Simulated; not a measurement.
# Au2Cr2Ca2, a composed functional: a self-consistent calculation at fixed positions

Program: an electronic-structure code (development build), plane waves with its own PAW datasets. The cell is a known structure type with other elements put in, at an estimated volume. It was generated, and needn't be a real material.

## Input

Lengths are in Å, energies in eV and positions fractional. Keys for the starting density, mixing and convergence are left out.

```yaml
crystal:
  lattice:
    - [-2.121867, 3.345218, 3.663585]
    - [4.243733, 0.0, 0.0]
    - [2.121867, 3.345218, -3.663585]
  atoms:
    - { symbol: Au, position: [0.89909, 0.68259, 0.53391] }
    - { symbol: Au, position: [0.46609, 0.68259, 0.10091] }
    - { symbol: Cr, position: [0.3206, 0.013, 0.2946], spin: 3.0 }
    - { symbol: Cr, position: [0.7054, 0.013, 0.6794], spin: -3.0 }
    - { symbol: Ca, position: [0.3058, 0.3058, 0.6942] }
    - { symbol: Ca, position: [0.8876, 0.3876, 0.1124] }
kpoints:
  mp_grid: { grid: [4, 5, 4], shift: [0, 0, 0] }
magnetization:
  spin_polarized: true
scf:
  occupations: { method: fermi_dirac }
hamiltonian:
  pseudopotentials: { kind: paw }
  xc: { exchange: pbe, correlation: pbe, exx: { coeff: 0.248 } }
basis:
  ecutwfc: 420
```

## Result

- Free energy: -36687.1646 eV per cell, -6114.5274 eV per atom (its zero depends on the PAW datasets)
- Energy extrapolated to zero smearing: -36687.1531 eV per cell
- Valence electrons: 86
- k-points at the start of the run: 42
- Spin: collinear
- Total spin moment of the cell: about 0.0 μB

Electrons near each atom are the smooth valence density's integral over a sphere (radii in Å: Au 1.40, Cr 1.40, Ca 1.40). The spheres may overlap, only waves up to 11 Å⁻¹ are summed, and the values aren't ionic charges. The spin moments are the program's own, from other spheres that don't overlap.

| Atom | Electrons | Spin moment, μB |
|---|---|---|
| Au 1 | 18.24 | -0.04 |
| Au 2 | 18.24 | 0.04 |
| Cr 3 | 13.61 | 3.56 |
| Cr 4 | 13.61 | -3.56 |
| Ca 5 | 8.71 | 0.00 |
| Ca 6 | 8.69 | 0.00 |

Long-wave Fourier components of the smooth valence density, as its integral over the cell times exp(-iG·r), in electrons:

| h k l | d, Å | Re | Im |
|---|---|---|---|
| 0 0 1 | 4.941 | -7.89 | -4.41 |
| 1 0 0 | 4.941 | -7.89 | 4.41 |
| 0 1 0 | 3.672 | 2.60 | 12.8 |
| 1 -1 -1 | 3.672 | 2.60 | 12.8 |
| 1 0 -1 | 3.664 | -1.16 | -13.1 |
| 0 1 1 | 3.584 | -1.86 | 0.00 |
| 1 -1 0 | 3.584 | -1.86 | 0.00 |
| 1 0 1 | 3.345 | -26.3 | 0.00 |
| 1 -1 -2 | 2.562 | -13.1 | -3.76 |
| 2 -1 -1 | 2.562 | -13.1 | -3.76 |
| 0 1 -1 | 2.562 | -13.1 | -3.76 |
| 1 1 0 | 2.562 | -13.1 | -3.76 |
| 2 -1 0 | 2.473 | -10.2 | -22.3 |
| 0 1 2 | 2.473 | -10.2 | 22.3 |

This state isn't known to be the ground state.
